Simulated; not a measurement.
# Pb2LaAl2, PBE: a self-consistent calculation at fixed positions

Program: an electronic-structure code (development build), plane waves with its own PAW datasets. The cell is a known structure type with other elements put in, at an estimated volume. It was generated, and needn't be a real material.

## Input

Lengths are in Å, energies in eV and positions fractional. Keys for the starting density, mixing and convergence are left out.

```yaml
crystal:
  lattice:
    - [0.0, 4.438978, 0.0]
    - [4.438978, 0.0, 0.0]
    - [2.219489, 2.219489, -5.568628]
  atoms:
    - { symbol: Pb, position: [0.378, 0.378, 0.244] }
    - { symbol: Pb, position: [0.622, 0.622, 0.756] }
    - { symbol: La, position: [0.0, 0.0, 0.0] }
    - { symbol: Al, position: [0.75, 0.25, 0.5] }
    - { symbol: Al, position: [0.25, 0.75, 0.5] }
kpoints:
  mp_grid: { grid: [5, 5, 3], shift: [0.0, 0.0, 0.0] }
magnetization:
  spin_polarized: false
scf:
  occupations: { method: fermi_dirac, width: 0.0364 }
  lower_state_search: "off"
hamiltonian:
  pseudopotentials: { kind: paw }
  xc: pbe
basis:
  ecutwfc: 420
```

## Result

- Free energy: -31136.3069 eV per cell, -6227.2614 eV per atom (its zero depends on the PAW datasets)
- Energy extrapolated to zero smearing: -31136.3023 eV per cell
- Valence electrons: 45
- k-points at the start of the run: 24
- Spin: not polarised

Electrons near each atom are the smooth valence density's integral over a sphere (radii in Å: Pb 1.40, La 1.40, Al 1.40). The spheres may overlap, only waves up to 11 Å⁻¹ are summed, and the values aren't ionic charges.

| Atom | Electrons |
|---|---|
| Pb 1 | 12.48 |
| Pb 2 | 12.48 |
| La 3 | 8.27 |
| Al 4 | 2.27 |
| Al 5 | 2.27 |

Long-wave Fourier components of the smooth valence density, as its integral over the cell times exp(-iG·r), in electrons:

| h k l | d, Å | Re | Im |
|---|---|---|---|
| 0 0 1 | 5.569 | 4.96 | 0.00 |
| 0 1 0 | 4.123 | -7.95 | 0.00 |
| 0 1 1 | 4.123 | -7.96 | 0.00 |
| 1 0 0 | 4.123 | -7.95 | 0.00 |
| 1 0 1 | 4.123 | -7.96 | 0.00 |
| 1 1 1 | 3.139 | 18.8 | 0.00 |
| 1 -1 0 | 3.139 | 18.8 | 0.00 |
| 0 1 2 | 2.848 | 13.0 | 0.00 |
| 0 1 -1 | 2.848 | 13.0 | 0.00 |
| 1 0 2 | 2.848 | 13.0 | 0.00 |
| 1 0 -1 | 2.848 | 13.0 | 0.00 |
| 0 0 2 | 2.784 | -9.76 | 0.00 |
| 1 1 0 | 2.734 | 4.38 | 0.00 |
| 1 1 2 | 2.734 | 4.39 | 0.00 |

This state isn't known to be the ground state.
